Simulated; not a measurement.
# Sn2O4ClEr, r2SCAN: a self-consistent calculation at fixed positions

Program: an electronic-structure code (development build), plane waves with its own PAW datasets. The cell is a known structure type with other elements put in, then strained and with its atoms displaced. It was generated, and needn't be a real material.

## Input

Lengths are in Å, energies in eV and positions fractional. Keys for the starting density, mixing and convergence are left out.

```yaml
crystal:
  lattice:
    - [3.859262, 0.018171, -0.058561]
    - [0.018171, 3.855025, -0.048728]
    - [-0.138703, -0.115412, 8.962]
  atoms:
    - { symbol: Sn, position: [0.528978, 0.489164, 0.711687] }
    - { symbol: Sn, position: [0.499419, 0.471826, 0.281877] }
    - { symbol: O, position: [0.495736, 0.970232, 0.846101] }
    - { symbol: O, position: [0.982966, 0.482154, 0.866859] }
    - { symbol: O, position: [0.501617, 0.985792, 0.170312] }
    - { symbol: O, position: [0.020581, 0.508203, 0.163936] }
    - { symbol: Cl, position: [0.927812, 0.02186, 0.506972] }
    - { symbol: Er, position: [0.009917, 0.991713, 0.999533] }
kpoints:
  mp_grid: { grid: [5, 5, 2], shift: [0.0, 0.0, 0.5] }
magnetization:
  spin_polarized: false
scf:
  occupations: { method: cold, width: 0.0262 }
  lower_state_search: standard
hamiltonian:
  pseudopotentials: { kind: paw }
  xc: r2scan
basis:
  ecutwfc: 500
```

## Result

- Free energy: -27535.9549 eV per cell, -3441.9944 eV per atom (its zero depends on the PAW datasets)
- Energy extrapolated to zero smearing: -27535.9549 eV per cell
- Valence electrons: 81
- k-points at the start of the run: 25
- Spin: not polarised

Electrons near each atom are the smooth valence density's integral over a sphere (radii in Å: Sn 1.40, O 0.95, Cl 1.28, Er 1.40). The spheres may overlap, only waves up to 11 Å⁻¹ are summed, and the values aren't ionic charges.

| Atom | Electrons |
|---|---|
| Sn 1 | 12.00 |
| Sn 2 | 12.12 |
| O 3 | 5.64 |
| O 4 | 5.66 |
| O 5 | 5.67 |
| O 6 | 5.66 |
| Cl 7 | 6.16 |
| Er 8 | 19.93 |

Long-wave Fourier components of the smooth valence density, as its integral over the cell times exp(-iG·r), in electrons:

| h k l | d, Å | Re | Im |
|---|---|---|---|
| 0 0 1 | 8.957 | 21.6 | -0.72 |
| 0 0 2 | 4.478 | -3.92 | 0.01 |
| 1 0 0 | 3.858 | 1.61 | 2.49 |
| 0 1 0 | 3.854 | 2.08 | -1.02 |
| 1 0 -1 | 3.583 | 19.3 | -3.41 |
| 0 1 -1 | 3.573 | 15.7 | 2.00 |
| 0 1 1 | 3.508 | 14.3 | 2.77 |
| 1 0 1 | 3.505 | 14.2 | -3.15 |
| 0 0 3 | 2.986 | 3.76 | 5.10 |
| 1 0 -2 | 2.968 | 33.2 | -0.82 |
| 0 1 -2 | 2.958 | 30.0 | 1.20 |
| 0 1 2 | 2.885 | 30.3 | 1.72 |
| 1 0 2 | 2.880 | 32.3 | 0.05 |
| 1 1 0 | 2.739 | 14.5 | -0.09 |

This state isn't known to be the ground state.
